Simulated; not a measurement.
# Sb2TaPd2, HSE06: a self-consistent calculation at fixed positions

Program: an electronic-structure code (development build), plane waves with its own PAW datasets. The cell is a known structure type with other elements put in, then strained and with its atoms displaced. It was generated, and needn't be a real material.

## Input

Lengths are in Å, energies in eV and positions fractional. Keys for the starting density, mixing and convergence are left out.

```yaml
crystal:
  lattice:
    - [0.007017, 4.326205, -0.061581]
    - [4.47026, 0.007017, 0.041429]
    - [2.189396, 2.239806, -5.194554]
  atoms:
    - { symbol: Sb, position: [0.405744, 0.383946, 0.226864] }
    - { symbol: Sb, position: [0.617596, 0.627117, 0.7556] }
    - { symbol: Ta, position: [0.005358, 0.008391, 0.008025] }
    - { symbol: Pd, position: [0.750233, 0.251157, 0.494022] }
    - { symbol: Pd, position: [0.232311, 0.730739, 0.517281] }
kpoints:
  mp_grid: { grid: [3, 3, 2], shift: [0, 0, 0] }
magnetization:
  spin_polarized: false
scf:
  occupations: { method: fermi_dirac }
hamiltonian:
  pseudopotentials: { kind: paw }
  xc: hse06
basis:
  ecutwfc: 420
```

## Result

The hybrid ran on the mesh above. Its free energy and density were then corrected to a 5×4×4 mesh, by adding the change that a PBE run showed between the two meshes.

- Free energy: -36858.5067 eV per cell, -7371.7013 eV per atom (its zero depends on the PAW datasets)
- Valence electrons: 79
- k-points at the start of the run: 10
- Spin: not polarised

Electrons near each atom are the smooth valence density's integral over a sphere (radii in Å: Sb 1.40, Ta 1.40, Pd 1.40). The spheres may overlap, only waves up to 11 Å⁻¹ are summed, and the values aren't ionic charges.

| Atom | Electrons |
|---|---|
| Sb 1 | 13.41 |
| Sb 2 | 13.50 |
| Ta 3 | 10.66 |
| Pd 4 | 17.55 |
| Pd 5 | 17.57 |

Long-wave Fourier components of the smooth valence density, as its integral over the cell times exp(-iG·r), in electrons:

| h k l | d, Å | Re | Im |
|---|---|---|---|
| 0 0 1 | 5.182 | -18.6 | 0.72 |
| 0 1 0 | 4.133 | -9.04 | -0.03 |
| 0 1 1 | 4.076 | -8.18 | -1.24 |
| 1 0 1 | 4.032 | -5.91 | -0.43 |
| 1 0 0 | 3.952 | -6.89 | 1.04 |
| 1 1 1 | 3.114 | 0.77 | -3.75 |
| 1 -1 0 | 3.103 | 0.66 | -0.52 |
| 0 1 -1 | 2.759 | 19.0 | -0.66 |
| 1 0 2 | 2.737 | 14.5 | -0.34 |
| 0 1 2 | 2.709 | 16.7 | -0.19 |
| 1 -1 1 | 2.702 | 26.8 | -0.97 |
| 1 1 2 | 2.678 | 27.2 | -0.16 |
| 1 0 -1 | 2.663 | 11.3 | -1.25 |
| 1 1 0 | 2.660 | 28.4 | 1.63 |

This state isn't known to be the ground state.
